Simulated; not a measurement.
# AlAu2Sc, PBE with spin-orbit coupling: a self-consistent calculation at fixed positions

Program: an electronic-structure code (development build), plane waves with its own PAW datasets. The cell is a known structure type with other elements put in, then strained and with its atoms displaced. It was generated, and needn't be a real material.

## Input

Lengths are in Å, energies in eV and positions fractional. Keys for the starting density, mixing and convergence are left out.

```yaml
crystal:
  lattice:
    - [0.029632, 3.230967, 3.314159]
    - [3.267435, 0.029197, 3.314595]
    - [3.261761, 3.225729, 0.034871]
  atoms:
    - { symbol: Al, position: [0.991081, 0.05401, 0.99088] }
    - { symbol: Au, position: [0.244726, 0.244321, 0.249333] }
    - { symbol: Au, position: [0.718581, 0.783953, 0.762276] }
    - { symbol: Sc, position: [0.467618, 0.523935, 0.490531] }
kpoints:
  mp_grid: { grid: [5, 5, 5], shift: [0.0, 0.0, 0.5] }
magnetization:
  noncollinear: true
  spin_orbit: true
scf:
  occupations: { method: fermi_dirac, width: 0.0252 }
hamiltonian:
  pseudopotentials: { kind: paw_fr }
  xc: pbe
basis:
  ecutwfc: 420
```

## Result

- Free energy: -29049.7058 eV per cell, -7262.4264 eV per atom (its zero depends on the PAW datasets)
- Energy extrapolated to zero smearing: -29049.7032 eV per cell
- Valence electrons: 52
- k-points at the start of the run: 63
- Spin: spinor wavefunctions, with every site's spin moment under 0.01 μB

Electrons near each atom are the smooth valence density's integral over a sphere (radii in Å: Al 1.40, Au 1.40, Sc 1.40). The spheres may overlap, only waves up to 11 Å⁻¹ are summed, and the values aren't ionic charges.

| Atom | Electrons |
|---|---|
| Al 1 | 2.10 |
| Au 2 | 18.00 |
| Au 3 | 17.99 |
| Sc 4 | 9.72 |

Long-wave Fourier components of the smooth valence density, as the integral over the cell of the density times exp(-iG·r), in electrons:

| h k l | d, Å | Re | Im |
|---|---|---|---|
| 1 1 1 | 3.792 | -8.77 | -1.08 |
| 0 1 0 | 3.747 | -3.02 | 0.47 |
| 1 0 0 | 3.747 | -8.55 | -1.72 |
| 0 0 1 | 3.739 | -5.32 | -0.43 |
| 1 1 0 | 3.297 | -17.8 | -0.53 |
| 0 1 1 | 3.250 | -17.1 | 2.28 |
| 1 0 1 | 3.214 | -17.6 | -0.12 |
| 1 2 1 | 2.327 | 22.0 | -1.89 |
| 2 1 1 | 2.313 | 22.0 | 3.35 |
| 1 0 -1 | 2.302 | 21.8 | 3.30 |
| 1 1 2 | 2.293 | 21.8 | 0.02 |
| 0 1 -1 | 2.289 | 21.8 | -1.88 |
| 1 -1 0 | 2.277 | 20.8 | 5.03 |
| 2 2 1 | 1.994 | -2.41 | -0.59 |

This state isn't known to be the ground state.
